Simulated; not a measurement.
# Ga, a composed functional: a self-consistent calculation at fixed positions

Program: an electronic-structure code (development build), plane waves with its own PAW datasets. The system is an isolated atom, molecule or cluster in a periodic box.

## Input

Lengths are in Å, energies in eV and positions fractional. Keys for the starting density, mixing and convergence are left out.

```yaml
crystal:
  lattice:
    - [9.236498, 0.0, 0.0]
    - [0.0, 11.056404, 0.0]
    - [0.0, 0.0, 8.293477]
  atoms:
    - { symbol: Ga, position: [0.613671, 0.778153, 0.460627] }
kpoints:
  mp_grid: { grid: [1, 1, 1], shift: [0.0, 0.0, 0.0] }
magnetization:
  spin_polarized: false
scf:
  occupations: { method: fermi_dirac, width: 0.0284 }
  lower_state_search: "off"
hamiltonian:
  pseudopotentials: { kind: paw }
  xc: { exchange: rpw86, correlation: lda }
basis:
  ecutwfc: 420
```

## Result

- Free energy: -3846.3841 eV per cell, -3846.3841 eV per atom (its zero depends on the PAW datasets)
- Energy extrapolated to zero smearing: -3846.3461 eV per cell
- Valence electrons: 13
- k-points at the start of the run: 1
- Spin: not polarised

Electrons near each atom are the smooth valence density's integral over a sphere (radii in Å: Ga 1.40). The spheres may overlap, only waves up to 11 Å⁻¹ are summed, and the values aren't ionic charges.

| Atom | Electrons |
|---|---|
| Ga 1 | 11.50 |

Long-wave Fourier components of the smooth valence density, as its integral over the cell times exp(-iG·r), in electrons:

| h k l | d, Å | Re | Im |
|---|---|---|---|
| 0 1 0 | 11.056 | 2.20 | 12.3 |
| 1 0 0 | 9.236 | -9.30 | 8.06 |
| 0 0 1 | 8.293 | -11.8 | -2.99 |
| 1 1 0 | 7.088 | -9.24 | -7.46 |
| 1 -1 0 | 7.088 | 6.08 | 10.2 |
| 0 1 1 | 6.634 | 0.83 | -11.7 |
| 0 1 -1 | 6.634 | -4.85 | -10.7 |
| 1 0 1 | 6.171 | 10.4 | -5.23 |
| 1 0 -1 | 6.171 | 6.65 | -9.53 |
| 0 2 0 | 5.528 | -10.6 | 3.91 |
| 1 1 1 | 5.388 | 6.76 | 9.01 |
| 1 1 -1 | 5.388 | 10.2 | 4.72 |
| 1 -1 1 | 5.388 | -3.22 | -10.8 |
| 1 -1 -1 | 5.388 | -7.96 | -7.97 |

This state isn't known to be the ground state.
